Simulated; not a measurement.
# H4Mg4O6Zr2Co6B4, a composed functional: a self-consistent calculation at fixed positions

Program: an electronic-structure code (development build), plane waves with its own PAW datasets. The cell is a stack of two films. It was generated, and needn't be a real material.

## Input

Lengths are in Å, energies in eV and positions fractional. Keys for the starting density, mixing and convergence are left out.

```yaml
crystal:
  lattice:
    - [3.145471, 0.018241, 0.017918]
    - [-0.841119, -8.143604, 0.040686]
    - [0.061417, -0.057247, 10.549701]
  atoms:
    - { symbol: H, position: [0.207298, 0.673286, 0.173207] }
    - { symbol: H, position: [0.650394, 0.553669, 0.414958] }
    - { symbol: H, position: [0.650838, 0.578093, 0.071094] }
    - { symbol: H, position: [0.110627, 0.472539, 0.302881] }
    - { symbol: Mg, position: [0.840813, 0.943941, 0.161912] }
    - { symbol: Mg, position: [0.282555, 0.842224, 0.399918] }
    - { symbol: Mg, position: [0.026052, 0.308128, 0.077385] }
    - { symbol: Mg, position: [0.458441, 0.190087, 0.311352] }
    - { symbol: O, position: [0.265859, 0.778298, 0.207451] }
    - { symbol: O, position: [0.720803, 0.676423, 0.444077] }
    - { symbol: O, position: [0.605729, 0.465388, 0.036019] }
    - { symbol: O, position: [0.050629, 0.360106, 0.27158] }
    - { symbol: O, position: [0.427387, 0.123596, 0.116447] }
    - { symbol: O, position: [0.87467, 0.010471, 0.356831] }
    - { symbol: Zr, position: [0.259135, 0.71414, 0.6727] }
    - { symbol: Zr, position: [0.284015, 0.208701, 0.913246] }
    - { symbol: Co, position: [0.797971, 0.206372, 0.682133] }
    - { symbol: Co, position: [0.793195, 0.716449, 0.906732] }
    - { symbol: Co, position: [0.798764, 0.463439, 0.559518] }
    - { symbol: Co, position: [0.786343, 0.963083, 0.792287] }
    - { symbol: Co, position: [0.786923, 0.964205, 0.556332] }
    - { symbol: Co, position: [0.800443, 0.462916, 0.792104] }
    - { symbol: B, position: [0.314676, 0.046026, 0.674565] }
    - { symbol: B, position: [0.304653, 0.547682, 0.905848] }
    - { symbol: B, position: [0.285509, 0.37723, 0.67428] }
    - { symbol: B, position: [0.296843, 0.883844, 0.912671] }
kpoints:
  mp_grid: { grid: [6, 3, 2], shift: [0.0, 0.0, 0.0] }
magnetization:
  spin_polarized: false
scf:
  occupations: { method: fermi_dirac }
  lower_state_search: "off"
hamiltonian:
  pseudopotentials: { kind: paw }
  xc: { exchange: { slater: 0.67, rpw86: 0.33 }, correlation: lyp }
basis:
  ecutwfc: 420
```

## Result

- Free energy: -50251.6095 eV per cell, -1932.7542 eV per atom (its zero depends on the PAW datasets)
- Energy extrapolated to zero smearing: -50251.4135 eV per cell
- Valence electrons: 218
- k-points at the start of the run: 20
- Spin: not polarised

Electrons near each atom are the smooth valence density's integral over a sphere (radii in Å: H 0.66, Mg 1.40, O 0.95, Zr 1.40, Co 1.39, B 1.15). The spheres may overlap, only waves up to 11 Å⁻¹ are summed, and the values aren't ionic charges.

| Atom | Electrons |
|---|---|
| H 1 | 1.12 |
| H 2 | 0.89 |
| H 3 | 0.98 |
| H 4 | 1.00 |
| Mg 5 | 9.34 |
| Mg 6 | 9.68 |
| Mg 7 | 10.06 |
| Mg 8 | 9.33 |
| O 9 | 5.88 |
| O 10 | 5.75 |
| O 11 | 5.86 |
| O 12 | 5.84 |
| O 13 | 5.69 |
| O 14 | 5.69 |
| Zr 15 | 10.06 |
| Zr 16 | 10.33 |
| Co 17 | 17.50 |
| Co 18 | 17.31 |
| Co 19 | 16.94 |
| Co 20 | 17.42 |
| Co 21 | 17.00 |
| Co 22 | 17.38 |
| B 23 | 3.05 |
| B 24 | 2.92 |
| B 25 | 2.97 |
| B 26 | 2.76 |

Long-wave Fourier components of the smooth valence density, as its integral over the cell times exp(-iG·r), in electrons:

| h k l | d, Å | Re | Im |
|---|---|---|---|
| 0 0 1 | 10.549 | -4.81 | 38.7 |
| 0 1 0 | 8.138 | 11.6 | -4.09 |
| 0 1 1 | 6.478 | -9.73 | -16.1 |
| 0 1 -1 | 6.409 | -6.91 | 5.66 |
| 0 0 2 | 5.274 | -13.8 | -2.19 |
| 0 1 2 | 4.449 | -33.3 | 11.9 |
| 0 1 -2 | 4.404 | 8.89 | 12.7 |
| 0 2 0 | 4.069 | 8.56 | 16.8 |
| 0 2 1 | 3.811 | -15.0 | 7.86 |
| 0 2 -1 | 3.782 | -23.4 | -20.0 |
| 0 0 3 | 3.516 | -8.13 | 5.24 |
| 0 1 3 | 3.241 | -11.4 | -28.3 |
| 0 2 2 | 3.239 | 9.08 | -10.4 |
| 0 1 -3 | 3.215 | 4.40 | -18.7 |

This state isn't known to be the ground state.
